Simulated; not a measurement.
# AlH3, revPBE: a self-consistent calculation at fixed positions

Program: an electronic-structure code (development build), plane waves with its own PAW datasets. The system is an isolated atom, molecule or cluster in a periodic box.

## Input

Lengths are in Å, energies in eV and positions fractional. Keys for the starting density, mixing and convergence are left out.

```yaml
crystal:
  lattice:
    - [13.572282, 0.0, 0.0]
    - [0.0, 13.686569, 0.0]
    - [0.0, 0.0, 11.963018]
  atoms:
    - { symbol: Al, position: [0.527422951, 0.498870547, 0.513456611] }
    - { symbol: H, position: [0.415971474, 0.506789972, 0.524094334] }
    - { symbol: H, position: [0.584028526, 0.412497983, 0.528072075] }
    - { symbol: H, position: [0.581100334, 0.587502017, 0.471927925] }
kpoints:
  mp_grid: { grid: [1, 1, 1], shift: [0.0, 0.0, 0.0] }
magnetization:
  spin_polarized: false
scf:
  occupations: { method: fermi_dirac }
  lower_state_search: "off"
hamiltonian:
  pseudopotentials: { kind: paw }
  xc: revpbe
basis:
  ecutwfc: 420
```

## Result

- Free energy: -585.9451 eV per cell, -146.4863 eV per atom (its zero depends on the PAW datasets)
- Energy extrapolated to zero smearing: -585.9451 eV per cell
- Valence electrons: 6
- k-points at the start of the run: 1
- Spin: not polarised

Electrons near each atom are the smooth valence density's integral over a sphere (radii in Å: Al 1.40, H 0.66). The spheres may overlap, only waves up to 11 Å⁻¹ are summed, and the values aren't ionic charges.

| Atom | Electrons |
|---|---|
| Al 1 | 2.61 |
| H 2 | 0.72 |
| H 3 | 0.77 |
| H 4 | 0.73 |

Long-wave Fourier components of the smooth valence density, as its integral over the cell times exp(-iG·r), in electrons:

| h k l | d, Å | Re | Im |
|---|---|---|---|
| 0 1 0 | 13.687 | -5.38 | 0.04 |
| 1 0 0 | 13.572 | -5.22 | 0.95 |
| 0 0 1 | 11.963 | -5.66 | 0.35 |
| 1 1 0 | 9.637 | 4.73 | -0.78 |
| 1 -1 0 | 9.637 | 4.65 | -0.70 |
| 0 1 1 | 9.007 | 5.32 | -0.38 |
| 0 1 -1 | 9.007 | 4.84 | 0.29 |
| 1 0 1 | 8.974 | 5.00 | -1.21 |
| 1 0 -1 | 8.974 | 4.86 | -0.59 |
| 1 1 1 | 7.505 | -4.74 | 1.14 |
| 1 1 -1 | 7.505 | -4.18 | 0.34 |
| 1 -1 1 | 7.505 | -4.26 | 0.83 |
| 1 -1 -1 | 7.505 | -4.52 | 0.48 |
| 0 2 0 | 6.843 | 3.82 | -0.08 |

This state isn't known to be the ground state.
